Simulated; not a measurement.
# O6CoMoSr2, r2SCAN with spin-orbit coupling: a self-consistent calculation at fixed positions

Program: an electronic-structure code (development build), plane waves with its own PAW datasets. The cell is a known structure type with other elements put in, at an estimated volume. It was generated, and needn't be a real material.

## Input

Lengths are in Å, energies in eV and positions fractional. Keys for the starting density, mixing and convergence are left out.

```yaml
crystal:
  lattice:
    - [0.0, 5.518583, 0.0]
    - [5.518583, 0.0, 0.0]
    - [2.759292, 2.759292, -3.925847]
  atoms:
    - { symbol: O, position: [0.2426, 0.2426, 0.5148] }
    - { symbol: O, position: [0.7574, 0.7574, 0.4852] }
    - { symbol: Co, position: [0.5, 0.5, 0.0] }
    - { symbol: Mo, position: [0.0, 0.0, 0.0] }
    - { symbol: Sr, position: [0.75, 0.25, 0.5] }
    - { symbol: Sr, position: [0.25, 0.75, 0.5] }
    - { symbol: O, position: [0.2187, 0.2689, 0.0] }
    - { symbol: O, position: [0.2689, 0.7813, 0.0] }
    - { symbol: O, position: [0.7813, 0.7311, 0.0] }
    - { symbol: O, position: [0.7311, 0.2187, 0.0] }
kpoints:
  mp_grid: { grid: [4, 4, 5], shift: [0.5, 0.5, 0.0] }
magnetization:
  noncollinear: true
  spin_orbit: true
scf:
  occupations: { method: fermi_dirac }
hamiltonian:
  pseudopotentials: { kind: paw_fr }
  xc: r2scan
basis:
  ecutwfc: 500
```

## Result

- Free energy: -20613.5948 eV per cell, -2061.3595 eV per atom (its zero depends on the PAW datasets)
- Energy extrapolated to zero smearing: -20613.5361 eV per cell
- Valence electrons: 87
- k-points at the start of the run: 40
- Spin: spinor wavefunctions, with every site's spin moment under 0.01 μB

Electrons near each atom are the smooth valence density's integral over a sphere (radii in Å: O 0.95, Co 1.39, Mo 1.40, Sr 1.40). The spheres may overlap, only waves up to 11 Å⁻¹ are summed, and the values aren't ionic charges.

| Atom | Electrons |
|---|---|
| O 1 | 5.77 |
| O 2 | 5.77 |
| Co 3 | 17.03 |
| Mo 4 | 13.87 |
| Sr 5 | 8.03 |
| Sr 6 | 8.03 |
| O 7 | 5.77 |
| O 8 | 5.77 |
| O 9 | 5.77 |
| O 10 | 5.77 |

Long-wave Fourier components of the smooth valence density, as its integral over the cell times exp(-iG·r), in electrons:

| h k l | d, Å | Re | Im |
|---|---|---|---|
| 0 1 0 | 4.515 | -3.02 | 0.00 |
| 0 1 1 | 4.515 | -3.02 | 0.00 |
| 1 0 0 | 4.515 | -3.02 | 0.00 |
| 1 0 1 | 4.515 | -3.02 | 0.00 |
| 0 0 1 | 3.926 | 21.5 | 0.00 |
| 1 1 1 | 3.902 | 20.9 | 0.00 |
| 1 -1 0 | 3.902 | 20.9 | 0.00 |
| 1 1 2 | 2.768 | 18.3 | 0.00 |
| 1 1 0 | 2.768 | 18.3 | 0.00 |
| 1 -1 1 | 2.768 | 18.3 | 0.00 |
| 1 -1 -1 | 2.768 | 18.3 | 0.00 |
| 0 2 1 | 2.759 | 19.5 | 0.00 |
| 2 0 1 | 2.759 | 19.5 | 0.00 |
| 0 1 2 | 2.365 | -5.74 | 0.00 |

A later search on this cell and these settings reached a state 83 meV per atom lower, so the state above isn't the ground state.
